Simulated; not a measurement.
# Nd2Pb6, PBE: a self-consistent calculation at fixed positions

Program: an electronic-structure code (development build), plane waves with its own PAW datasets. The cell is strained, with displaced atoms. It was generated, and needn't be a real material.

## Input

Lengths are in Å, energies in eV and positions fractional. Keys for the starting density, mixing and convergence are left out.

```yaml
crystal:
  lattice:
    - [9.546062, -0.024958, -0.056482]
    - [-0.012479, 4.82164, -0.041965]
    - [-0.028241, -0.041965, 4.877976]
  atoms:
    - { symbol: Nd, position: [0.975603, 0.028239, 0.087587] }
    - { symbol: Nd, position: [0.52005, 0.009028, 0.931376] }
    - { symbol: Pb, position: [0.007599, 0.442676, 0.602084] }
    - { symbol: Pb, position: [0.483336, 0.468521, 0.517516] }
    - { symbol: Pb, position: [0.293505, 0.052999, 0.533235] }
    - { symbol: Pb, position: [0.747409, 0.990364, 0.589445] }
    - { symbol: Pb, position: [0.291, 0.520371, 0.902201] }
    - { symbol: Pb, position: [0.758519, 0.561988, 0.039032] }
kpoints:
  mp_grid: { grid: [2, 4, 4], shift: [0.0, 0.5, 0.5] }
magnetization:
  spin_polarized: false
scf:
  occupations: { method: fermi_dirac }
  lower_state_search: "off"
hamiltonian:
  pseudopotentials: { kind: paw }
  xc: pbe
basis:
  ecutwfc: 420
```

## Result

- Free energy: -86096.2090 eV per cell, -10762.0261 eV per atom (its zero depends on the PAW datasets)
- Energy extrapolated to zero smearing: -86095.6318 eV per cell
- Valence electrons: 112
- k-points at the start of the run: 16
- Spin: not polarised

Electrons near each atom are the smooth valence density's integral over a sphere (radii in Å: Nd 1.40, Pb 1.40). The spheres may overlap, only waves up to 11 Å⁻¹ are summed, and the values aren't ionic charges.

| Atom | Electrons |
|---|---|
| Nd 1 | 11.57 |
| Nd 2 | 11.75 |
| Pb 3 | 12.10 |
| Pb 4 | 12.29 |
| Pb 5 | 12.25 |
| Pb 6 | 12.20 |
| Pb 7 | 12.24 |
| Pb 8 | 12.14 |

Long-wave Fourier components of the smooth valence density, as the integral over the cell of the density times exp(-iG·r), in electrons:

| h k l | d, Å | Re | Im |
|---|---|---|---|
| 1 0 0 | 9.546 | -6.35 | 2.50 |
| 0 0 1 | 4.877 | -1.91 | 18.1 |
| 0 1 0 | 4.821 | -0.27 | -5.63 |
| 2 0 0 | 4.773 | 0.61 | 13.3 |
| 1 0 -1 | 4.364 | -2.83 | 12.7 |
| 1 0 1 | 4.322 | 7.83 | 0.38 |
| 1 -1 0 | 4.313 | 5.86 | 7.28 |
| 1 1 0 | 4.294 | -6.87 | 3.38 |
| 0 1 -1 | 3.459 | -3.67 | 11.9 |
| 2 0 -1 | 3.431 | -1.64 | 2.27 |
| 2 -1 0 | 3.401 | -2.82 | 6.94 |
| 0 1 1 | 3.399 | 0.16 | 5.75 |
| 2 0 1 | 3.391 | -2.87 | -3.36 |
| 2 1 0 | 3.383 | -1.00 | -10.1 |

This state isn't known to be the ground state. Spin polarisation was switched off, and a magnetic state may lie much lower.
